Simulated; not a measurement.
# Mo2S4, r2SCAN: a self-consistent calculation at fixed positions

Program: an electronic-structure code (development build), plane waves with its own PAW datasets. The cell matches entry 9009144 of the Crystallography Open Database, at 1.042 times its volume per atom.

## Input

Lengths are in Å, energies in eV and positions fractional. Keys for the starting density, mixing and convergence are left out.

```yaml
crystal:
  lattice:
    - [3.20456381, 0.0, 0.0]
    - [-1.6022819, 2.77523702, 0.0]
    - [0.0, 0.0, 12.46681179]
  atoms:
    - { symbol: Mo, position: [0.33333, 0.66667, 0.25] }
    - { symbol: Mo, position: [0.66666, 0.33333, 0.75] }
    - { symbol: S, position: [0.33333, 0.66667, 0.629] }
    - { symbol: S, position: [0.66666, 0.33333, 0.129] }
    - { symbol: S, position: [0.33333, 0.66667, 0.871] }
    - { symbol: S, position: [0.66667, 0.33334, 0.371] }
kpoints:
  mp_grid: { grid: [6, 6, 2], shift: [0.0, 0.0, 0.0] }
magnetization:
  spin_polarized: false
scf:
  occupations: { method: fermi_dirac }
hamiltonian:
  pseudopotentials: { kind: paw }
  xc: r2scan
basis:
  ecutwfc: 500
```

## Result

- Free energy: -13564.2494 eV per cell, -2260.7082 eV per atom (its zero depends on the PAW datasets)
- Energy extrapolated to zero smearing: -13564.2481 eV per cell
- Valence electrons: 52
- k-points at the start of the run: 14
- Spin: not polarised

Electrons near each atom are the smooth valence density's integral over a sphere (radii in Å: Mo 1.40, S 1.32). The spheres may overlap, only waves up to 11 Å⁻¹ are summed, and the values aren't ionic charges.

| Atom | Electrons |
|---|---|
| Mo 1 | 12.97 |
| Mo 2 | 12.97 |
| S 3 | 5.53 |
| S 4 | 5.53 |
| S 5 | 5.53 |
| S 6 | 5.53 |

Long-wave Fourier components of the smooth valence density, as its integral over the cell times exp(-iG·r), in electrons:

| h k l | d, Å | Re | Im |
|---|---|---|---|
| 0 0 2 | 6.233 | -24.8 | 0.00 |
| 0 0 4 | 3.117 | 5.06 | 0.00 |
| 0 1 0 | 2.775 | -11.7 | 0.00 |
| 1 0 0 | 2.775 | -11.7 | 0.00 |
| 1 -1 0 | 2.775 | -11.7 | 0.00 |
| 0 1 1 | 2.709 | 6.44 | 0.00 |
| 0 1 -1 | 2.709 | -6.44 | 0.00 |
| 1 0 1 | 2.709 | -6.44 | 0.00 |
| 1 0 -1 | 2.709 | 6.44 | 0.00 |
| 1 -1 1 | 2.709 | 6.44 | 0.00 |
| 1 -1 -1 | 2.709 | -6.44 | 0.00 |
| 0 1 2 | 2.535 | 6.47 | 0.00 |
| 0 1 -2 | 2.535 | 6.47 | 0.00 |
| 1 0 2 | 2.535 | 6.47 | 0.00 |

This state isn't known to be the ground state.
